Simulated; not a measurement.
# F11Hf2VNa, r2SCAN: a self-consistent calculation at fixed positions

Program: an electronic-structure code (development build), plane waves with its own PAW datasets. The cell is strained, with displaced atoms. It was generated, and needn't be a real material.

## Input

Lengths are in Å, energies in eV and positions fractional. Keys for the starting density, mixing and convergence are left out.

```yaml
crystal:
  lattice:
    - [4.355629, 3.74944, -0.156567]
    - [4.079617, -3.377627, 0.181642]
    - [3.13389, 0.486603, -7.084348]
  atoms:
    - { symbol: F, position: [0.26711, 0.261016, 0.889167] }
    - { symbol: F, position: [0.734657, 0.718539, 0.114476] }
    - { symbol: Hf, position: [0.505216, 0.504015, 0.762962] }
    - { symbol: Hf, position: [0.496779, 0.50315, 0.235292] }
    - { symbol: V, position: [0.00492, 0.001456, 0.496026] }
    - { symbol: F, position: [0.500794, 0.499422, 0.503586] }
    - { symbol: F, position: [0.221517, 0.804521, 0.688729] }
    - { symbol: F, position: [0.201553, 0.779502, 0.302785] }
    - { symbol: F, position: [0.772465, 0.200319, 0.31169] }
    - { symbol: F, position: [0.803924, 0.221335, 0.6898] }
    - { symbol: F, position: [0.327394, 0.673257, 0.004404] }
    - { symbol: F, position: [0.669555, 0.334755, 0.998559] }
    - { symbol: Na, position: [0.997534, 0.005258, 0.002483] }
    - { symbol: F, position: [0.246763, 0.256408, 0.35559] }
    - { symbol: F, position: [0.745313, 0.745372, 0.647552] }
kpoints:
  mp_grid: { grid: [4, 4, 3], shift: [0.5, 0.5, 0.5] }
magnetization:
  spin_polarized: false
scf:
  occupations: { method: fermi_dirac }
  lower_state_search: "off"
hamiltonian:
  pseudopotentials: { kind: paw }
  xc: r2scan
basis:
  ecutwfc: 500
```

## Result

- Free energy: -44798.8001 eV per cell, -2986.5867 eV per atom (its zero depends on the PAW datasets)
- Energy extrapolated to zero smearing: -44798.6037 eV per cell
- Valence electrons: 151
- k-points at the start of the run: 24
- Spin: not polarised

Electrons near each atom are the smooth valence density's integral over a sphere (radii in Å: F 0.96, Hf 1.40, V 1.40, Na 1.40). The spheres may overlap, only waves up to 11 Å⁻¹ are summed, and the values aren't ionic charges.

| Atom | Electrons |
|---|---|
| F 1 | 6.85 |
| F 2 | 6.92 |
| Hf 3 | 24.61 |
| Hf 4 | 24.81 |
| V 5 | 12.31 |
| F 6 | 6.82 |
| F 7 | 6.73 |
| F 8 | 6.80 |
| F 9 | 6.73 |
| F 10 | 6.78 |
| F 11 | 6.78 |
| F 12 | 6.79 |
| Na 13 | 8.47 |
| F 14 | 6.86 |
| F 15 | 6.87 |

Long-wave Fourier components of the smooth valence density, as its integral over the cell times exp(-iG·r), in electrons:

| h k l | d, Å | Re | Im |
|---|---|---|---|
| 0 0 1 | 7.069 | -0.25 | -0.49 |
| 1 0 0 | 5.318 | -33.2 | -0.04 |
| 1 0 1 | 5.203 | -12.4 | -0.30 |
| 0 1 0 | 5.126 | -33.5 | 0.52 |
| 0 1 1 | 4.595 | -10.9 | 0.58 |
| 1 1 1 | 4.153 | -0.07 | -0.86 |
| 1 1 0 | 3.860 | 74.6 | -2.98 |
| 0 1 -1 | 3.813 | -7.50 | 0.05 |
| 1 0 -1 | 3.681 | -5.65 | 0.41 |
| 1 0 2 | 3.568 | 59.5 | 0.29 |
| 1 -1 0 | 3.541 | 56.3 | -0.19 |
| 0 0 2 | 3.534 | -22.0 | -1.02 |
| 1 1 2 | 3.355 | -24.1 | -0.74 |
| 1 -1 1 | 3.296 | -0.64 | -0.24 |

This state isn't known to be the ground state.
